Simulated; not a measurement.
# Ge2GdNi2, r2SCAN: a self-consistent calculation at fixed positions

Program: an electronic-structure code (development build), plane waves with its own PAW datasets. The cell is disordered. It was generated, and needn't be a real material.

## Input

Lengths are in Å, energies in eV and positions fractional. Keys for the starting density, mixing and convergence are left out.

```yaml
crystal:
  lattice:
    - [3.85663, 0.589703, 0.065547]
    - [-1.085078, 4.087093, -0.114975]
    - [-0.234485, 2.234597, 5.426929]
  atoms:
    - { symbol: Ge, position: [0.271334, 0.545706, 0.233833] }
    - { symbol: Ge, position: [0.589372, 0.129901, 0.484607] }
    - { symbol: Gd, position: [0.722776, 0.162926, 0.995695] }
    - { symbol: Ni, position: [0.866424, 0.648945, 0.505472] }
    - { symbol: Ni, position: [0.174682, 0.798254, 0.81245] }
kpoints:
  mp_grid: { grid: [5, 5, 4], shift: [0.0, 0.5, 0.0] }
magnetization:
  spin_polarized: false
scf:
  occupations: { method: fermi_dirac }
  lower_state_search: standard
hamiltonian:
  pseudopotentials: { kind: paw }
  xc: r2scan
basis:
  ecutwfc: 500
```

## Result

- Free energy: -29634.9391 eV per cell, -5926.9878 eV per atom (its zero depends on the PAW datasets)
- Energy extrapolated to zero smearing: -29634.8490 eV per cell
- Valence electrons: 82
- k-points at the start of the run: 51
- Spin: not polarised

Electrons near each atom are the smooth valence density's integral over a sphere (radii in Å: Ge 1.40, Gd 1.40, Ni 1.38). The spheres may overlap, only waves up to 11 Å⁻¹ are summed, and the values aren't ionic charges.

| Atom | Electrons |
|---|---|
| Ge 1 | 13.15 |
| Ge 2 | 13.24 |
| Gd 3 | 15.90 |
| Ni 4 | 17.72 |
| Ni 5 | 17.69 |

Long-wave Fourier components of the smooth valence density, as its integral over the cell times exp(-iG·r), in electrons:

| h k l | d, Å | Re | Im |
|---|---|---|---|
| 0 0 1 | 5.480 | -6.27 | 2.76 |
| 0 1 1 | 3.927 | -2.41 | 4.66 |
| 0 1 0 | 3.926 | -0.86 | 10.9 |
| 1 0 0 | 3.868 | 4.03 | 5.17 |
| 1 0 1 | 3.281 | 1.02 | -2.25 |
| 1 0 -1 | 3.051 | -2.06 | -18.8 |
| 1 -1 0 | 2.951 | -27.4 | -11.8 |
| 1 -1 -1 | 2.862 | -24.9 | 23.1 |
| 0 1 2 | 2.759 | 3.46 | -9.13 |
| 0 1 -1 | 2.757 | 16.9 | -18.7 |
| 0 0 2 | 2.740 | 13.5 | 8.76 |
| 1 1 1 | 2.660 | 33.6 | 5.75 |
| 1 1 0 | 2.594 | 8.69 | 26.2 |
| 1 -1 1 | 2.396 | 10.4 | 8.56 |

This state isn't known to be the ground state.
